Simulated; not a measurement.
# O4Cs4Cu4, PBE +U: a self-consistent calculation at fixed positions

Program: an electronic-structure code (development build), plane waves with its own PAW datasets. The cell matches entry 1536681 of the Crystallography Open Database, at 1.039 times its volume per atom.

## Input

Lengths are in Å, energies in eV and positions fractional. Keys for the starting density, mixing and convergence are left out.

```yaml
crystal:
  lattice:
    - [-5.15132062, 5.18474445, 2.98738108]
    - [0.0, -5.18474445, 2.98738108]
    - [-5.15132062, -5.18474445, -2.98738108]
  atoms:
    - { symbol: O, position: [0.30895, 0.1337, 0.44105] }
    - { symbol: O, position: [0.80895, 0.1337, 0.94105] }
    - { symbol: O, position: [0.19185, 0.8679, 0.05815] }
    - { symbol: O, position: [0.69185, 0.8679, 0.55815] }
    - { symbol: Cs, position: [0.03875, 0.6725, 0.71125] }
    - { symbol: Cs, position: [0.53875, 0.6725, 0.21125] }
    - { symbol: Cs, position: [0.46125, 0.3275, 0.78875] }
    - { symbol: Cs, position: [0.96125, 0.3275, 0.28875] }
    - { symbol: Cu, position: [0.0031, 0.0062, 0.9969] }
    - { symbol: Cu, position: [0.5031, 0.0062, 0.4969] }
    - { symbol: Cu, position: [0.2531, 0.0062, 0.2469] }
    - { symbol: Cu, position: [0.7531, 0.0062, 0.7469] }
kpoints:
  mp_grid: { grid: [3, 4, 3], shift: [0.5, 0.0, 0.5] }
magnetization:
  spin_polarized: false
scf:
  occupations: { method: cold, width: 0.2136 }
hamiltonian:
  pseudopotentials: { kind: paw }
  xc: pbe
  hubbard:
    projectors: all-electron-ortho-atomic
    sites: [{ species: Cu, l: d, u_eff: 6.25 }]
basis:
  ecutwfc: 420
```

## Result

- Free energy: -51451.7607 eV per cell, -4287.6467 eV per atom (its zero depends on the PAW datasets)
- Energy extrapolated to zero smearing: -51451.7607 eV per cell
- Valence electrons: 136
- k-points at the start of the run: 14
- Spin: not polarised

Electrons near each atom are the smooth valence density's integral over a sphere (radii in Å: O 0.95, Cs 1.40, Cu 1.40). The spheres may overlap, only waves up to 11 Å⁻¹ are summed, and the values aren't ionic charges.

| Atom | Electrons |
|---|---|
| O 1 | 5.58 |
| O 2 | 5.58 |
| O 3 | 5.58 |
| O 4 | 5.58 |
| Cs 5 | 6.71 |
| Cs 6 | 6.71 |
| Cs 7 | 6.71 |
| Cs 8 | 6.71 |
| Cu 9 | 18.96 |
| Cu 10 | 18.96 |
| Cu 11 | 18.96 |
| Cu 12 | 18.96 |

Eigenvalues of the Hubbard occupation matrices (for one spin):

- Cu 9 3d: 0.89 1.00 1.00 1.00 1.00
- Cu 10 3d: 0.89 1.00 1.00 1.00 1.00
- Cu 11 3d: 0.89 1.00 1.00 1.00 1.00
- Cu 12 3d: 0.89 1.00 1.00 1.00 1.00

Long-wave Fourier components of the smooth valence density, as the integral over the cell of the density times exp(-iG·r), in electrons:

| h k l | d, Å | Re | Im |
|---|---|---|---|
| 1 -1 -1 | 5.185 | 52.9 | 0.00 |
| 0 1 0 | 5.177 | 72.9 | -2.76 |
| 1 0 -1 | 5.177 | 72.9 | -2.76 |
| 0 1 2 | 3.654 | 34.1 | 0.00 |
| 2 -1 0 | 3.654 | -34.1 | 0.00 |
| 0 0 2 | 3.651 | 0.18 | 0.07 |
| 1 1 1 | 3.651 | 0.18 | -0.07 |
| 1 -1 1 | 3.651 | -0.18 | -0.07 |
| 2 0 0 | 3.651 | -0.18 | 0.07 |
| 1 -2 -1 | 2.992 | 55.5 | 2.20 |
| 2 -1 -2 | 2.992 | 55.5 | -2.20 |
| 1 1 -1 | 2.987 | 87.5 | -4.71 |
| 2 -2 -2 | 2.592 | 35.4 | 0.00 |
| 0 2 0 | 2.588 | 47.5 | -4.19 |

This state isn't known to be the ground state.
